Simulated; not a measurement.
# Te2Mg2Cl8, a composed functional: a self-consistent calculation at fixed positions

Program: an electronic-structure code (development build), plane waves with its own PAW datasets. The cell is disordered. It was generated, and needn't be a real material.

## Input

Lengths are in Å, energies in eV and positions fractional. Keys for the starting density, mixing and convergence are left out.

```yaml
crystal:
  lattice:
    - [6.667524, 1.133617, 0.995975]
    - [0.881725, 7.615482, -0.165903]
    - [0.777281, -0.241167, 7.50235]
  atoms:
    - { symbol: Te, position: [0.771106, 0.883652, 0.496558] }
    - { symbol: Te, position: [0.139581, 0.116217, 0.173866] }
    - { symbol: Mg, position: [0.72535, 0.023852, 0.958725] }
    - { symbol: Mg, position: [0.273201, 0.788859, 0.788862] }
    - { symbol: Cl, position: [0.500513, 0.607757, 0.367294] }
    - { symbol: Cl, position: [0.408346, 0.462665, 0.038238] }
    - { symbol: Cl, position: [0.650742, 0.30754, 0.658418] }
    - { symbol: Cl, position: [0.475078, 0.223127, 0.361727] }
    - { symbol: Cl, position: [0.931222, 0.53827, 0.125254] }
    - { symbol: Cl, position: [0.053589, 0.469621, 0.463662] }
    - { symbol: Cl, position: [0.067762, 0.212374, 0.739986] }
    - { symbol: Cl, position: [0.750692, 0.615622, 0.816481] }
kpoints:
  mp_grid: { grid: [3, 3, 3], shift: [0.5, 0.0, 0.0] }
magnetization:
  spin_polarized: false
scf:
  occupations: { method: fermi_dirac }
  lower_state_search: "off"
hamiltonian:
  pseudopotentials: { kind: paw }
  xc:
    exchange: { pbe: { weight: 1.0, kappa: 0.673, mu: 0.2622 } }
    correlation: lyp
basis:
  ecutwfc: 420
```

## Result

- Free energy: -26576.9486 eV per cell, -2214.7457 eV per atom (its zero depends on the PAW datasets)
- Energy extrapolated to zero smearing: -26576.7022 eV per cell
- Valence electrons: 108
- k-points at the start of the run: 14
- Spin: not polarised

Electrons near each atom are the smooth valence density's integral over a sphere (radii in Å: Te 1.40, Mg 1.40, Cl 1.28). The spheres may overlap, only waves up to 11 Å⁻¹ are summed, and the values aren't ionic charges.

| Atom | Electrons |
|---|---|
| Te 1 | 13.70 |
| Te 2 | 13.74 |
| Mg 3 | 8.43 |
| Mg 4 | 8.43 |
| Cl 5 | 5.99 |
| Cl 6 | 6.01 |
| Cl 7 | 6.00 |
| Cl 8 | 6.00 |
| Cl 9 | 5.98 |
| Cl 10 | 5.99 |
| Cl 11 | 6.03 |
| Cl 12 | 6.02 |

Long-wave Fourier components of the smooth valence density, as its integral over the cell times exp(-iG·r), in electrons:

| h k l | d, Å | Re | Im |
|---|---|---|---|
| 0 1 0 | 7.327 | 4.65 | -3.88 |
| 0 0 1 | 7.277 | -1.94 | -1.52 |
| 1 0 0 | 6.346 | 4.10 | 7.71 |
| 1 1 0 | 5.691 | -4.20 | 0.08 |
| 1 0 1 | 5.557 | -6.31 | -12.6 |
| 0 1 -1 | 5.487 | 10.8 | -5.41 |
| 0 1 1 | 4.890 | -8.28 | -5.04 |
| 1 1 1 | 4.837 | 7.25 | 0.36 |
| 1 0 -1 | 4.263 | 11.1 | -7.59 |
| 1 -1 0 | 4.224 | 14.4 | 7.93 |
| 1 1 -1 | 4.196 | 7.88 | -18.4 |
| 1 -1 1 | 4.107 | -4.01 | -17.5 |
| 1 2 0 | 3.671 | -3.33 | 6.56 |
| 0 2 0 | 3.663 | 4.88 | -6.41 |

This state isn't known to be the ground state.
